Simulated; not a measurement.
# SnNbRh, PBE0: a self-consistent calculation at fixed positions

Program: an electronic-structure code (development build), plane waves with its own PAW datasets. The cell matches entry 1523921 of the Crystallography Open Database, at 0.999 times its volume per atom.

## Input

Lengths are in Å, energies in eV and positions fractional. Keys for the starting density, mixing and convergence are left out.

```yaml
crystal:
  lattice:
    - [0.0, 3.064931, 3.064931]
    - [3.064931, 0.0, 3.064931]
    - [3.064931, 3.064931, 0.0]
  atoms:
    - { symbol: Sn, position: [0.25, 0.25, 0.25] }
    - { symbol: Nb, position: [0.0, 0.0, 0.0] }
    - { symbol: Rh, position: [0.5, 0.5, 0.5] }
kpoints:
  mp_grid: { grid: [3, 3, 3], shift: [0, 0, 0] }
magnetization:
  spin_polarized: false
scf:
  occupations: { method: fermi_dirac }
hamiltonian:
  pseudopotentials: { kind: paw }
  xc: pbe0
basis:
  ecutwfc: 420
```

## Result

The hybrid ran on the mesh above. Its free energy and density were then corrected to a 5×5×5 mesh, by adding the change that a PBE run showed between the two meshes.

- Free energy: -16984.6453 eV per cell, -5661.5484 eV per atom (its zero depends on the PAW datasets)
- Valence electrons: 44
- k-points at the start of the run: 4
- Spin: not polarised

Electrons near each atom are the smooth valence density's integral over a sphere (radii in Å: Sn 1.40, Nb 1.40, Rh 1.40). The spheres may overlap, only waves up to 11 Å⁻¹ are summed, and the values aren't ionic charges.

| Atom | Electrons |
|---|---|
| Sn 1 | 12.88 |
| Nb 2 | 11.25 |
| Rh 3 | 16.39 |

Long-wave Fourier components of the smooth valence density, as its integral over the cell times exp(-iG·r), in electrons:

| h k l | d, Å | Re | Im |
|---|---|---|---|
| 0 1 0 | 3.539 | -4.28 | -9.25 |
| 1 0 0 | 3.539 | -4.28 | -9.25 |
| 1 1 1 | 3.539 | -4.28 | 9.25 |
| 0 0 1 | 3.539 | -4.28 | -9.25 |
| 0 1 1 | 3.065 | 9.40 | 0.00 |
| 1 0 1 | 3.065 | 9.40 | 0.00 |
| 1 1 0 | 3.065 | 9.40 | 0.00 |
| 1 2 1 | 2.167 | 17.5 | 0.00 |
| 2 1 1 | 2.167 | 17.5 | 0.00 |
| 0 1 -1 | 2.167 | 17.5 | 0.00 |
| 1 0 -1 | 2.167 | 17.5 | 0.00 |
| 1 1 2 | 2.167 | 17.5 | 0.00 |
| 1 -1 0 | 2.167 | 17.5 | 0.00 |
| 0 1 2 | 1.848 | -2.63 | 4.58 |

This state isn't known to be the ground state.
